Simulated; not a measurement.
# O3SrHf, r2SCAN with spin-orbit coupling: a self-consistent calculation at fixed positions

Program: an electronic-structure code (development build), plane waves with its own PAW datasets. The cell matches entry 1010425 of the Crystallography Open Database, at 1.028 times its volume per atom.

## Input

Lengths are in Å, energies in eV and positions fractional. Keys for the starting density, mixing and convergence are left out.

```yaml
crystal:
  lattice:
    - [4.105955, 0.0, 0.0]
    - [0.0, 4.105955, 0.0]
    - [0.0, 0.0, 4.105955]
  atoms:
    - { symbol: O, position: [0.5, 0.0, 0.0] }
    - { symbol: O, position: [0.0, 0.5, 0.0] }
    - { symbol: O, position: [0.0, 0.0, 0.5] }
    - { symbol: Sr, position: [0.5, 0.5, 0.5] }
    - { symbol: Hf, position: [0.0, 0.0, 0.0] }
kpoints:
  mp_grid: { grid: [5, 5, 5], shift: [0.0, 0.0, 0.0] }
magnetization:
  noncollinear: true
  spin_orbit: true
scf:
  occupations: { method: cold, width: 0.0386 }
hamiltonian:
  pseudopotentials: { kind: paw_fr }
  xc: r2scan
basis:
  ecutwfc: 500
```

## Result

- Free energy: -20974.2146 eV per cell, -4194.8429 eV per atom (its zero depends on the PAW datasets)
- Energy extrapolated to zero smearing: -20974.2146 eV per cell
- Valence electrons: 54
- k-points at the start of the run: 10
- Spin: spinor wavefunctions, with every site's spin moment under 0.01 μB

Electrons near each atom are the smooth valence density's integral over a sphere (radii in Å: O 0.95, Sr 1.40, Hf 1.40). The spheres may overlap, only waves up to 11 Å⁻¹ are summed, and the values aren't ionic charges.

| Atom | Electrons |
|---|---|
| O 1 | 5.80 |
| O 2 | 5.80 |
| O 3 | 5.80 |
| Sr 4 | 7.96 |
| Hf 5 | 24.60 |

Long-wave Fourier components of the smooth valence density, as its integral over the cell times exp(-iG·r), in electrons:

| h k l | d, Å | Re | Im |
|---|---|---|---|
| 0 0 1 | 4.106 | 19.5 | 0.00 |
| 0 1 0 | 4.106 | 19.5 | 0.00 |
| 1 0 0 | 4.106 | 19.5 | 0.00 |
| 0 1 1 | 2.903 | 16.9 | 0.00 |
| 0 1 -1 | 2.903 | 16.9 | 0.00 |
| 1 0 1 | 2.903 | 16.9 | 0.00 |
| 1 0 -1 | 2.903 | 16.9 | 0.00 |
| 1 1 0 | 2.903 | 16.9 | 0.00 |
| 1 -1 0 | 2.903 | 16.9 | 0.00 |
| 1 1 1 | 2.371 | -0.08 | 0.00 |
| 1 1 -1 | 2.371 | -0.08 | 0.00 |
| 1 -1 1 | 2.371 | -0.08 | 0.00 |
| 1 -1 -1 | 2.371 | -0.08 | 0.00 |
| 0 0 2 | 2.053 | 24.6 | 0.00 |

This state isn't known to be the ground state.
